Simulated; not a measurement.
# Rb2Al2F8, a composed functional: a self-consistent calculation at fixed positions

Program: an electronic-structure code (development build), plane waves with its own PAW datasets. The cell is strained, with displaced atoms. It was generated, and needn't be a real material.

## Input

Lengths are in Å, energies in eV and positions fractional. Keys for the starting density, mixing and convergence are left out.

```yaml
crystal:
  lattice:
    - [5.246838, -0.080642, -0.029795]
    - [-0.080642, 5.13623, 0.043626]
    - [-0.036535, 0.053495, 6.361817]
  atoms:
    - { symbol: Rb, position: [0.008698, 0.499355, 0.493963] }
    - { symbol: Rb, position: [0.503121, 0.002907, 0.501244] }
    - { symbol: Al, position: [0.999172, 0.000695, 0.998402] }
    - { symbol: Al, position: [0.500402, 0.497522, 0.997085] }
    - { symbol: F, position: [0.28299, 0.212932, 0.998535] }
    - { symbol: F, position: [0.785791, 0.287073, 0.001474] }
    - { symbol: F, position: [0.717628, 0.7847, 0.99782] }
    - { symbol: F, position: [0.213655, 0.713009, 0.001905] }
    - { symbol: F, position: [0.0041, 0.001996, 0.276326] }
    - { symbol: F, position: [0.489941, 0.495942, 0.722647] }
    - { symbol: F, position: [0.991414, 0.004914, 0.731564] }
    - { symbol: F, position: [0.507963, 0.501166, 0.283657] }
kpoints:
  mp_grid: { grid: [4, 4, 3], shift: [0.0, 0.5, 0.5] }
magnetization:
  spin_polarized: false
scf:
  occupations: { method: fermi_dirac }
  lower_state_search: "off"
hamiltonian:
  pseudopotentials: { kind: paw }
  xc:
    exchange: { pbe: { weight: 1.0, kappa: 1.042, mu: 0.1279 } }
    correlation: { pbe: { weight: 1.0, beta: 0.0606 } }
basis:
  ecutwfc: 420
```

## Result

- Free energy: -13898.8350 eV per cell, -1158.2363 eV per atom (its zero depends on the PAW datasets)
- Energy extrapolated to zero smearing: -13898.8350 eV per cell
- Valence electrons: 80
- k-points at the start of the run: 24
- Spin: not polarised

Electrons near each atom are the smooth valence density's integral over a sphere (radii in Å: Rb 1.40, Al 1.40, F 0.96). The spheres may overlap, only waves up to 11 Å⁻¹ are summed, and the values aren't ionic charges.

| Atom | Electrons |
|---|---|
| Rb 1 | 7.46 |
| Rb 2 | 7.46 |
| Al 3 | 4.78 |
| Al 4 | 4.34 |
| F 5 | 6.81 |
| F 6 | 6.79 |
| F 7 | 6.81 |
| F 8 | 6.78 |
| F 9 | 6.76 |
| F 10 | 6.77 |
| F 11 | 6.79 |
| F 12 | 6.74 |

Long-wave Fourier components of the smooth valence density, as its integral over the cell times exp(-iG·r), in electrons:

| h k l | d, Å | Re | Im |
|---|---|---|---|
| 0 0 1 | 6.361 | 11.6 | -0.07 |
| 1 0 0 | 5.245 | 0.28 | -0.11 |
| 0 1 0 | 5.134 | -0.10 | -0.56 |
| 1 0 -1 | 4.069 | 0.77 | 0.53 |
| 0 1 1 | 4.028 | 0.85 | 0.49 |
| 1 0 1 | 4.025 | 1.05 | -0.12 |
| 0 1 -1 | 3.963 | 0.24 | -0.12 |
| 1 -1 0 | 3.727 | 14.2 | 0.59 |
| 1 1 0 | 3.613 | 14.0 | 0.51 |
| 1 -1 -1 | 3.244 | 6.36 | -0.89 |
| 1 -1 1 | 3.188 | 4.12 | 0.04 |
| 0 0 2 | 3.180 | 11.0 | 1.30 |
| 1 1 1 | 3.147 | 3.72 | -0.44 |
| 1 1 -1 | 3.136 | 5.98 | -0.41 |

This state isn't known to be the ground state.
